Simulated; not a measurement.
# Zn3PAs, HSE06: a self-consistent calculation at fixed positions

Program: an electronic-structure code (development build), plane waves with its own PAW datasets. The cell is a crystal's, with a point defect. It was generated, and needn't be a real material.

## Input

Lengths are in Å, energies in eV and positions fractional. Keys for the starting density, mixing and convergence are left out.

```yaml
crystal:
  lattice:
    - [1.978851, 3.413532, -0.018068]
    - [-2.067053, 3.464455, 0.123402]
    - [-0.23645, 0.101644, 6.649688]
  atoms:
    - { symbol: Zn, position: [0.38197, 0.35946, 0.641813] }
    - { symbol: Zn, position: [0.647498, 0.6138, 0.370973] }
    - { symbol: P, position: [0.37537, 0.294217, 0.221199] }
    - { symbol: As, position: [0.725545, 0.645223, 0.74648] }
    - { symbol: Zn, position: [0.025888, 0.924497, 0.016552] }
kpoints:
  mp_grid: { grid: [4, 3, 2], shift: [0, 0, 0] }
magnetization:
  spin_polarized: false
scf:
  occupations: { method: fermi_dirac }
hamiltonian:
  pseudopotentials: { kind: paw }
  xc: hse06
basis:
  ecutwfc: 420
```

## Result

The hybrid ran on the mesh above. Its free energy and density were then corrected to a 5×5×3 mesh, by adding the change that a PBE run showed between the two meshes.

- Free energy: -15570.3937 eV per cell, -3114.0787 eV per atom (its zero depends on the PAW datasets)
- Valence electrons: 56
- k-points at the start of the run: 14
- Spin: not polarised

Electrons near each atom are the smooth valence density's integral over a sphere (radii in Å: Zn 1.40, P 1.39, As 1.40). The spheres may overlap, only waves up to 11 Å⁻¹ are summed, and the values aren't ionic charges.

| Atom | Electrons |
|---|---|
| Zn 1 | 11.46 |
| Zn 2 | 11.33 |
| P 3 | 4.53 |
| As 4 | 14.32 |
| Zn 5 | 10.92 |

Long-wave Fourier components of the smooth valence density, as its integral over the cell times exp(-iG·r), in electrons:

| h k l | d, Å | Re | Im |
|---|---|---|---|
| 0 0 1 | 6.635 | -3.13 | 9.09 |
| 0 1 0 | 3.518 | -12.1 | 9.50 |
| 1 0 0 | 3.446 | -6.57 | 8.88 |
| 1 1 0 | 3.437 | -1.24 | -3.10 |
| 0 0 2 | 3.318 | -6.50 | -2.96 |
| 0 1 1 | 3.211 | 15.2 | -2.53 |
| 1 0 -1 | 3.116 | 17.9 | -0.62 |
| 1 1 1 | 3.089 | 5.33 | -3.36 |
| 1 1 -1 | 3.016 | 12.1 | 10.5 |
| 0 1 -1 | 3.015 | 15.5 | 9.66 |
| 1 0 1 | 3.003 | 13.4 | -5.19 |
| 0 1 2 | 2.511 | 3.58 | -3.65 |
| 1 0 -2 | 2.446 | 21.5 | -7.89 |
| 1 1 2 | 2.423 | 28.3 | 5.33 |

This state isn't known to be the ground state.
